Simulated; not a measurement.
# Ni4Sm2, PBE +U: a self-consistent calculation at fixed positions

Program: an electronic-structure code (development build), plane waves with its own PAW datasets. The cell matches entry 1522577 of the Crystallography Open Database, at 1.036 times its volume per atom.

## Input

Lengths are in Å, energies in eV and positions fractional. Keys for the starting density, mixing and convergence are left out.

```yaml
crystal:
  lattice:
    - [0.0, 3.65291018, 3.65291018]
    - [3.65291018, 0.0, 3.65291018]
    - [3.65291018, 3.65291018, 0.0]
  atoms:
    - { symbol: Ni, position: [0.625, 0.625, 0.625], spin: 2.0 }
    - { symbol: Ni, position: [0.125, 0.625, 0.625], spin: 2.0 }
    - { symbol: Ni, position: [0.625, 0.625, 0.125], spin: 2.0 }
    - { symbol: Ni, position: [0.625, 0.125, 0.625], spin: 2.0 }
    - { symbol: Sm, position: [0.0, 0.0, 0.0], spin: 5.0 }
    - { symbol: Sm, position: [0.25, 0.25, 0.25], spin: 5.0 }
kpoints:
  mp_grid: { grid: [4, 4, 4], shift: [0.0, 0.0, 0.0] }
magnetization:
  spin_polarized: true
scf:
  occupations: { method: gaussian, width: 0.2572 }
hamiltonian:
  pseudopotentials: { kind: paw }
  xc: pbe
  hubbard:
    projectors: all-electron-ortho-atomic
    sites:
      - { species: Ni, l: d, u: 3.21, j: 0.85 }
      - { species: Sm, l: f, u: 5.5, j: 0.46 }
basis:
  ecutwfc: 420
```

## Result

- Free energy: -39843.2775 eV per cell, -6640.5462 eV per atom (its zero depends on the PAW datasets)
- Energy extrapolated to zero smearing: -39843.1703 eV per cell
- Valence electrons: 104
- k-points at the start of the run: 36 (the crystal's symmetry wasn't imposed)
- Spin: collinear
- Total spin moment of the cell: about 11.1 μB

Electrons near each atom are the smooth valence density's integral over a sphere (radii in Å: Ni 1.38, Sm 1.40). The spheres may overlap, only waves up to 11 Å⁻¹ are summed, and the values aren't ionic charges. The spin moments are the program's own, from other spheres that don't overlap.

| Atom | Electrons | Spin moment, μB |
|---|---|---|
| Ni 1 | 17.70 | -0.20 |
| Ni 2 | 17.70 | -0.19 |
| Ni 3 | 17.70 | -0.19 |
| Ni 4 | 17.70 | -0.19 |
| Sm 5 | 13.93 | 5.62 |
| Sm 6 | 13.93 | 5.62 |

Long-wave Fourier components of the smooth valence density, as its integral over the cell times exp(-iG·r), in electrons:

| h k l | d, Å | Re | Im |
|---|---|---|---|
| 0 0 1 | 4.218 | -10.6 | 10.6 |
| 0 1 0 | 4.218 | -10.6 | 10.6 |
| 1 0 0 | 4.218 | -10.6 | 10.6 |
| 1 1 1 | 4.218 | -10.6 | -10.6 |
| 0 1 -1 | 2.583 | 14.9 | 0.00 |
| 1 0 -1 | 2.583 | 14.9 | 0.00 |
| 1 1 2 | 2.583 | 14.9 | 0.00 |
| 1 2 1 | 2.583 | 14.9 | 0.00 |
| 1 -1 0 | 2.583 | 14.9 | 0.00 |
| 2 1 1 | 2.583 | 14.9 | 0.00 |
| 0 1 2 | 2.203 | 22.1 | 22.1 |
| 0 2 1 | 2.203 | 22.1 | 22.1 |
| 1 0 2 | 2.203 | 22.1 | 22.1 |
| 1 1 -1 | 2.203 | 22.1 | -22.1 |

This state isn't known to be the ground state. An open f shell has many self-consistent states, and a run often ends in a higher one.
